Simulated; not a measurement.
# MnBr2, ωPBEh: a self-consistent calculation at fixed positions

Program: an electronic-structure code (development build), plane waves with its own PAW datasets. The cell matches entry 9009109 of the Crystallography Open Database, at 1.008 times its volume per atom.

## Input

Lengths are in Å, energies in eV and positions fractional. Keys for the starting density, mixing and convergence are left out.

```yaml
crystal:
  lattice:
    - [3.830119, 0.0, 0.0]
    - [-1.91506, 3.316983, 0.0]
    - [0.0, 0.0, 6.206397]
  atoms:
    - { symbol: Mn, position: [0.0, 0.0, 0.0] }
    - { symbol: Br, position: [0.33333, 0.66667, 0.25] }
    - { symbol: Br, position: [0.66667, 0.33333, 0.75] }
kpoints:
  mp_grid: { grid: [3, 3, 2], shift: [0, 0, 0] }
magnetization:
  spin_polarized: false
scf:
  occupations: { method: fermi_dirac }
hamiltonian:
  pseudopotentials: { kind: paw }
  xc: wpbeh
basis:
  ecutwfc: 420
```

## Result

The hybrid ran on the mesh above. Its free energy and density were then corrected to a 5×5×3 mesh, by adding the change that a PBE run showed between the two meshes.

- Free energy: -9466.9922 eV per cell, -3155.6641 eV per atom (its zero depends on the PAW datasets)
- Valence electrons: 29
- k-points at the start of the run: 6
- Spin: not polarised

Electrons near each atom are the smooth valence density's integral over a sphere (radii in Å: Mn 1.40, Br 1.40). The spheres may overlap, only waves up to 11 Å⁻¹ are summed, and the values aren't ionic charges.

| Atom | Electrons |
|---|---|
| Mn 1 | 13.91 |
| Br 2 | 6.07 |
| Br 3 | 6.07 |

Long-wave Fourier components of the smooth valence density, as its integral over the cell times exp(-iG·r), in electrons:

| h k l | d, Å | Re | Im |
|---|---|---|---|
| 0 0 1 | 6.206 | 13.5 | 0.00 |
| 0 1 0 | 3.317 | 7.53 | 0.00 |
| 1 0 0 | 3.317 | 7.53 | 0.00 |
| 1 -1 0 | 3.317 | 7.53 | 0.00 |
| 0 0 2 | 3.103 | 4.52 | 0.00 |
| 0 1 1 | 2.925 | 14.8 | 0.00 |
| 0 1 -1 | 2.925 | 5.47 | 0.00 |
| 1 -1 1 | 2.925 | 14.8 | 0.00 |
| 1 -1 -1 | 2.925 | 5.47 | 0.00 |
| 1 0 1 | 2.925 | 5.47 | 0.00 |
| 1 0 -1 | 2.925 | 14.8 | 0.00 |
| 0 1 2 | 2.266 | 9.81 | 0.00 |
| 0 1 -2 | 2.266 | 9.80 | 0.00 |
| 1 0 2 | 2.266 | 9.80 | 0.00 |

A later search on this cell and these settings reached a state 27 meV per atom lower, so the state above isn't the ground state.
